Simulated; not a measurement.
# Mg7Tl7, LDA: a self-consistent calculation at fixed positions

Program: an electronic-structure code (development build), plane waves with its own PAW datasets. The cell is a slab in vacuum. It was generated, and needn't be a real material.

## Input

Lengths are in Å, energies in eV and positions fractional. Keys for the starting density, mixing and convergence are left out.

```yaml
crystal:
  lattice:
    - [3.694331, 0.0, 0.0]
    - [-0.015797, -3.714514, 0.0]
    - [0.0, 0.0, 34.070034]
  atoms:
    - { symbol: Mg, position: [0.021876, 0.995707, 0.079547] }
    - { symbol: Mg, position: [0.980659, 0.978466, 0.188753] }
    - { symbol: Mg, position: [0.95858, 0.967719, 0.300651] }
    - { symbol: Mg, position: [0.967169, 0.002878, 0.406985] }
    - { symbol: Mg, position: [0.986411, 0.983566, 0.5173] }
    - { symbol: Mg, position: [0.008122, 0.003125, 0.63065] }
    - { symbol: Mg, position: [0.000465, 0.021215, 0.743438] }
    - { symbol: Tl, position: [0.494786, 0.484146, 0.027983] }
    - { symbol: Tl, position: [0.532618, 0.489486, 0.136441] }
    - { symbol: Tl, position: [0.513073, 0.491669, 0.250494] }
    - { symbol: Tl, position: [0.530467, 0.517017, 0.353294] }
    - { symbol: Tl, position: [0.496784, 0.533911, 0.466946] }
    - { symbol: Tl, position: [0.492322, 0.530938, 0.575727] }
    - { symbol: Tl, position: [0.426391, 0.471646, 0.685836] }
kpoints:
  mp_grid: { grid: [5, 5, 1], shift: [0.0, 0.0, 0.0] }
magnetization:
  spin_polarized: false
scf:
  occupations: { method: cold, width: 0.0705 }
  lower_state_search: "off"
hamiltonian:
  pseudopotentials: { kind: paw }
  xc: lda
basis:
  ecutwfc: 420
```

## Result

- Free energy: -91336.7070 eV per cell, -6524.0505 eV per atom (its zero depends on the PAW datasets)
- Energy extrapolated to zero smearing: -91336.7072 eV per cell
- Valence electrons: 161
- k-points at the start of the run: 13
- Spin: not polarised

Electrons near each atom are the smooth valence density's integral over a sphere (radii in Å: Mg 1.40, Tl 1.40). The spheres may overlap, only waves up to 11 Å⁻¹ are summed, and the values aren't ionic charges.

| Atom | Electrons |
|---|---|
| Mg 1 | 8.80 |
| Mg 2 | 8.77 |
| Mg 3 | 8.84 |
| Mg 4 | 8.76 |
| Mg 5 | 8.79 |
| Mg 6 | 8.79 |
| Mg 7 | 8.71 |
| Tl 8 | 11.26 |
| Tl 9 | 11.34 |
| Tl 10 | 11.33 |
| Tl 11 | 11.36 |
| Tl 12 | 11.33 |
| Tl 13 | 11.32 |
| Tl 14 | 11.32 |

Long-wave Fourier components of the smooth valence density, as its integral over the cell times exp(-iG·r), in electrons:

| h k l | d, Å | Re | Im |
|---|---|---|---|
| 0 0 1 | 34.070 | -31.9 | -30.8 |
| 0 0 2 | 17.035 | -2.50 | -32.0 |
| 0 0 3 | 11.357 | 12.7 | -14.4 |
| 0 0 4 | 8.518 | 4.13 | -3.65 |
| 0 0 5 | 6.814 | -7.70 | -3.22 |
| 0 0 6 | 5.678 | 0.31 | -8.18 |
| 0 0 7 | 4.867 | 4.25 | -10.2 |
| 0 0 8 | 4.259 | 5.75 | -3.71 |
| 0 0 9 | 3.786 | -6.41 | -7.31 |
| 0 1 0 | 3.715 | -5.04 | 3.29 |
| 1 0 0 | 3.694 | -4.50 | 3.08 |
| 0 1 1 | 3.693 | 1.96 | 0.26 |
| 0 1 -1 | 3.693 | -6.48 | -9.83 |
| 1 0 1 | 3.673 | 8.03 | 4.70 |

This state isn't known to be the ground state.
